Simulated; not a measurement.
# O8W2Co2, PBE +U: a self-consistent calculation at fixed positions

Program: an electronic-structure code (development build), plane waves with its own PAW datasets. The cell matches entry 8103677 of the Crystallography Open Database, at 0.968 times its volume per atom.

## Input

Lengths are in Å, energies in eV and positions fractional. Keys for the starting density, mixing and convergence are left out.

```yaml
crystal:
  lattice:
    - [4.62005706, 0.0, 0.0]
    - [0.0, 5.62671861, 0.0]
    - [0.0, 0.0, 4.89875638]
  atoms:
    - { symbol: O, position: [0.254, 0.3757, 0.3939] }
    - { symbol: O, position: [0.746, 0.3757, 0.1061] }
    - { symbol: O, position: [0.746, 0.6243, 0.6061] }
    - { symbol: O, position: [0.254, 0.6243, 0.8939] }
    - { symbol: W, position: [0.0, 0.1773, 0.25] }
    - { symbol: W, position: [0.0, 0.8227, 0.75] }
    - { symbol: O, position: [0.2176, 0.108, 0.9321] }
    - { symbol: O, position: [0.7824, 0.108, 0.5679] }
    - { symbol: O, position: [0.7824, 0.892, 0.0679] }
    - { symbol: O, position: [0.2176, 0.892, 0.4321] }
    - { symbol: Co, position: [0.5, 0.6712, 0.25] }
    - { symbol: Co, position: [0.5, 0.3288, 0.75] }
kpoints:
  mp_grid: { grid: [4, 3, 4], shift: [0.5, 0.0, 0.5] }
magnetization:
  spin_polarized: true
scf:
  occupations: { method: fermi_dirac, width: 0.0269 }
hamiltonian:
  pseudopotentials: { kind: paw }
  xc: pbe
  hubbard:
    projectors: all-electron-ortho-atomic
    sites: [{ species: Co, l: d, u: 6.75, j: 0.85 }]
basis:
  ecutwfc: 420
```

## Result

- Free energy: -35559.9060 eV per cell, -2963.3255 eV per atom (its zero depends on the PAW datasets)
- Energy extrapolated to zero smearing: -35559.9060 eV per cell
- Valence electrons: 110
- k-points at the start of the run: 24 (the crystal's symmetry wasn't imposed)
- Spin: collinear
- Total spin moment of the cell: about 0.0 μB

Electrons near each atom are the smooth valence density's integral over a sphere (radii in Å: O 0.95, W 1.40, Co 1.39). The spheres may overlap, only waves up to 11 Å⁻¹ are summed, and the values aren't ionic charges. The spin moments are the program's own, from other spheres that don't overlap.

| Atom | Electrons | Spin moment, μB |
|---|---|---|
| O 1 | 5.84 | 0.01 |
| O 2 | 5.84 | 0.00 |
| O 3 | 5.84 | 0.00 |
| O 4 | 5.84 | -0.01 |
| W 5 | 13.91 | 0.01 |
| W 6 | 13.91 | -0.01 |
| O 7 | 5.84 | 0.01 |
| O 8 | 5.84 | 0.01 |
| O 9 | 5.84 | -0.01 |
| O 10 | 5.84 | -0.01 |
| Co 11 | 16.45 | -2.59 |
| Co 12 | 16.45 | 2.59 |

Long-wave Fourier components of the smooth valence density, as its integral over the cell times exp(-iG·r), in electrons:

| h k l | d, Å | Re | Im |
|---|---|---|---|
| 0 1 0 | 5.627 | -3.09 | 0.00 |
| 1 0 0 | 4.620 | -5.08 | 0.00 |
| 0 1 1 | 3.695 | 4.79 | -0.02 |
| 0 1 -1 | 3.695 | -4.79 | -0.02 |
| 1 1 0 | 3.571 | 23.4 | 0.01 |
| 1 -1 0 | 3.571 | 23.4 | 0.01 |
| 1 1 1 | 2.885 | -32.6 | 0.03 |
| 1 1 -1 | 2.885 | 32.3 | 0.01 |
| 1 -1 1 | 2.885 | 32.6 | -0.03 |
| 1 -1 -1 | 2.885 | -32.3 | -0.01 |
| 0 2 0 | 2.813 | -17.6 | 0.00 |
| 0 0 2 | 2.449 | -19.5 | 0.00 |
| 0 2 1 | 2.440 | -11.6 | -0.01 |
| 0 2 -1 | 2.440 | 11.6 | -0.01 |

This state isn't known to be the ground state.
